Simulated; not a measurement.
# TeW2, r2SCAN: a self-consistent calculation at fixed positions

Program: an electronic-structure code (development build), plane waves with its own PAW datasets. The cell is a known structure type with other elements put in, at an estimated volume. It was generated, and needn't be a real material.

## Input

Lengths are in Å, energies in eV and positions fractional. Keys for the starting density, mixing and convergence are left out.

```yaml
crystal:
  lattice:
    - [0.0, 3.063395, 3.063395]
    - [3.063395, 0.0, 3.063395]
    - [3.063395, 3.063395, 0.0]
  atoms:
    - { symbol: Te, position: [0.0, 0.0, 0.0] }
    - { symbol: W, position: [0.25, 0.25, 0.25] }
    - { symbol: W, position: [0.75, 0.75, 0.75] }
kpoints:
  mp_grid: { grid: [5, 5, 5], shift: [0.0, 0.0, 0.0] }
magnetization:
  spin_polarized: false
scf:
  occupations: { method: fermi_dirac }
  lower_state_search: "off"
hamiltonian:
  pseudopotentials: { kind: paw }
  xc: r2scan
basis:
  ecutwfc: 500
```

## Result

- Free energy: -27784.4184 eV per cell, -9261.4728 eV per atom (its zero depends on the PAW datasets)
- Energy extrapolated to zero smearing: -27784.3618 eV per cell
- Valence electrons: 44
- k-points at the start of the run: 10
- Spin: not polarised

Electrons near each atom are the smooth valence density's integral over a sphere (radii in Å: Te 1.40, W 1.40). The spheres may overlap, only waves up to 11 Å⁻¹ are summed, and the values aren't ionic charges.

| Atom | Electrons |
|---|---|
| Te 1 | 14.76 |
| W 2 | 12.60 |
| W 3 | 12.60 |

Long-wave Fourier components of the smooth valence density, as its integral over the cell times exp(-iG·r), in electrons:

| h k l | d, Å | Re | Im |
|---|---|---|---|
| 0 0 1 | 3.537 | 10.6 | 0.00 |
| 0 1 0 | 3.537 | 10.6 | 0.00 |
| 1 0 0 | 3.537 | 10.6 | 0.00 |
| 1 1 1 | 3.537 | 10.6 | 0.00 |
| 0 1 1 | 3.063 | -5.57 | 0.00 |
| 1 0 1 | 3.063 | -5.57 | 0.00 |
| 1 1 0 | 3.063 | -5.57 | 0.00 |
| 0 1 -1 | 2.166 | 15.7 | 0.00 |
| 1 0 -1 | 2.166 | 15.7 | 0.00 |
| 1 1 2 | 2.166 | 15.7 | 0.00 |
| 1 2 1 | 2.166 | 15.7 | 0.00 |
| 1 -1 0 | 2.166 | 15.7 | 0.00 |
| 2 1 1 | 2.166 | 15.7 | 0.00 |
| 0 1 2 | 1.847 | 5.24 | 0.00 |

This state isn't known to be the ground state.
